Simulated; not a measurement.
# BaSiAg2S4, r2SCAN: a self-consistent calculation at fixed positions

Program: an electronic-structure code (development build), plane waves with its own PAW datasets. The cell is a known structure type with other elements put in, at an estimated volume. It was generated, and needn't be a real material.

## Input

Lengths are in Å, energies in eV and positions fractional. Keys for the starting density, mixing and convergence are left out.

```yaml
crystal:
  lattice:
    - [-3.478962, 3.962219, 3.3457]
    - [3.478962, -3.962219, 3.3457]
    - [3.478962, 3.962219, -3.3457]
  atoms:
    - { symbol: Ba, position: [0.0, 0.0, 0.0] }
    - { symbol: Si, position: [0.5, 0.0, 0.5] }
    - { symbol: Ag, position: [0.2041, 0.5, 0.7041] }
    - { symbol: Ag, position: [0.7959, 0.5, 0.2959] }
    - { symbol: S, position: [0.5335, 0.3959, 0.5262] }
    - { symbol: S, position: [0.8697, 0.0073, 0.4738] }
    - { symbol: S, position: [0.4665, 0.9927, 0.8624] }
    - { symbol: S, position: [0.1303, 0.6041, 0.1376] }
kpoints:
  mp_grid: { grid: [4, 4, 4], shift: [0.0, 0.0, 0.0] }
magnetization:
  spin_polarized: false
scf:
  occupations: { method: fermi_dirac }
  lower_state_search: "off"
hamiltonian:
  pseudopotentials: { kind: paw }
  xc: r2scan
basis:
  ecutwfc: 500
```

## Result

- Free energy: -25442.1790 eV per cell, -3180.2724 eV per atom (its zero depends on the PAW datasets)
- Energy extrapolated to zero smearing: -25442.1782 eV per cell
- Valence electrons: 76
- k-points at the start of the run: 18
- Spin: not polarised

Electrons near each atom are the smooth valence density's integral over a sphere (radii in Å: Ba 1.40, Si 1.40, Ag 1.40, S 1.32). The spheres may overlap, only waves up to 11 Å⁻¹ are summed, and the values aren't ionic charges.

| Atom | Electrons |
|---|---|
| Ba 1 | 7.34 |
| Si 2 | 3.25 |
| Ag 3 | 18.10 |
| Ag 4 | 18.10 |
| S 5 | 5.38 |
| S 6 | 5.38 |
| S 7 | 5.38 |
| S 8 | 5.38 |

Long-wave Fourier components of the smooth valence density, as the integral over the cell of the density times exp(-iG·r), in electrons:

| h k l | d, Å | Re | Im |
|---|---|---|---|
| 0 0 1 | 5.229 | -8.30 | 0.00 |
| 1 -1 0 | 5.229 | -8.30 | 0.00 |
| 0 1 -1 | 5.112 | 10.7 | 0.00 |
| 1 0 0 | 5.112 | 10.7 | 0.00 |
| 0 1 0 | 4.823 | -21.7 | 0.00 |
| 1 0 -1 | 4.823 | -21.7 | 0.00 |
| 1 -1 1 | 3.962 | -25.8 | 0.00 |
| 1 -1 -1 | 3.479 | 23.4 | 0.00 |
| 1 1 -1 | 3.346 | 22.3 | 0.00 |
| 0 1 -2 | 3.062 | 25.4 | -8.42 |
| 1 0 1 | 3.062 | 25.4 | -8.42 |
| 1 -2 1 | 3.062 | 25.4 | -8.42 |
| 2 -1 0 | 3.062 | 25.4 | 8.42 |
| 0 1 1 | 2.876 | 10.4 | 5.34 |

This state isn't known to be the ground state.
